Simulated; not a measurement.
# Zr4Cr8, PBE +U: a self-consistent calculation at fixed positions

Program: an electronic-structure code (development build), plane waves with its own PAW datasets. The cell is strained, with displaced atoms. It was generated, and needn't be a real material.

## Input

Lengths are in Å, energies in eV and positions fractional. Keys for the starting density, mixing and convergence are left out.

```yaml
crystal:
  lattice:
    - [-3.833971, 7.237147, 3.727046]
    - [3.701029, -0.015614, 3.625332]
    - [3.657267, 3.516147, 0.028148]
  atoms:
    - { symbol: Zr, position: [0.008462, 0.022822, 0.966314] }
    - { symbol: Zr, position: [0.498019, 0.508169, 0.990187] }
    - { symbol: Zr, position: [0.138138, 0.385149, 0.248323] }
    - { symbol: Zr, position: [0.626025, 0.901923, 0.266643] }
    - { symbol: Cr, position: [0.316404, 0.960519, 0.633219], spin: 3.0 }
    - { symbol: Cr, position: [0.809897, 0.435903, 0.619946], spin: 3.0 }
    - { symbol: Cr, position: [0.066751, 0.685513, 0.621041], spin: 3.0 }
    - { symbol: Cr, position: [0.565206, 0.182692, 0.622254], spin: 3.0 }
    - { symbol: Cr, position: [0.304008, 0.923634, 0.144043], spin: 3.0 }
    - { symbol: Cr, position: [0.803072, 0.444872, 0.131707], spin: 3.0 }
    - { symbol: Cr, position: [0.299524, 0.428527, 0.638492], spin: 3.0 }
    - { symbol: Cr, position: [0.818051, 0.937568, 0.602692], spin: 3.0 }
kpoints:
  mp_grid: { grid: [2, 4, 4], shift: [0.5, 0.5, 0.5] }
magnetization:
  spin_polarized: true
scf:
  occupations: { method: gaussian, width: 0.2191 }
hamiltonian:
  pseudopotentials: { kind: paw }
  xc: pbe
  hubbard:
    sites: [{ species: Cr, l: d, u_eff: 4.89 }]
    projectors: all-electron-ortho-atomic
basis:
  ecutwfc: 420
```

## Result

- Free energy: -43730.6290 eV per cell, -3644.2191 eV per atom (its zero depends on the PAW datasets)
- Energy extrapolated to zero smearing: -43730.4943 eV per cell
- Valence electrons: 160
- k-points at the start of the run: 16
- Spin: collinear
- Total spin moment of the cell: about -0.5 μB

Electrons near each atom are the smooth valence density's integral over a sphere (radii in Å: Zr 1.40, Cr 1.40). The spheres may overlap, only waves up to 11 Å⁻¹ are summed, and the values aren't ionic charges. The spin moments are the program's own, from other spheres that don't overlap.

| Atom | Electrons | Spin moment, μB |
|---|---|---|
| Zr 1 | 10.19 | -0.10 |
| Zr 2 | 10.18 | -0.05 |
| Zr 3 | 10.23 | -0.12 |
| Zr 4 | 10.19 | 0.00 |
| Cr 5 | 13.65 | 3.55 |
| Cr 6 | 13.56 | 3.62 |
| Cr 7 | 13.56 | -3.63 |
| Cr 8 | 13.58 | -3.60 |
| Cr 9 | 13.62 | -3.59 |
| Cr 10 | 13.58 | -3.62 |
| Cr 11 | 13.65 | 3.55 |
| Cr 12 | 13.56 | 3.66 |

Long-wave Fourier components of the smooth valence density, as the integral over the cell of the density times exp(-iG·r), in electrons:

| h k l | d, Å | Re | Im |
|---|---|---|---|
| 1 0 0 | 8.567 | 0.18 | -1.72 |
| 0 1 1 | 4.416 | -0.77 | 0.66 |
| 0 1 0 | 4.365 | 0.87 | -2.27 |
| 2 0 0 | 4.284 | -20.0 | 11.6 |
| 1 0 1 | 4.270 | 0.85 | -1.09 |
| 1 -1 0 | 4.204 | -15.6 | -15.2 |
| 1 1 1 | 4.181 | -9.45 | -18.5 |
| 0 0 1 | 4.136 | -18.3 | 15.8 |
| 1 -1 -1 | 3.711 | 1.84 | -2.47 |
| 1 1 0 | 3.636 | -0.92 | 0.77 |
| 2 0 1 | 3.569 | 1.06 | 3.45 |
| 2 -1 0 | 3.372 | 3.59 | -0.38 |
| 1 0 -1 | 3.346 | -2.35 | -3.27 |
| 2 1 1 | 3.327 | -4.37 | -1.31 |

This state isn't known to be the ground state.
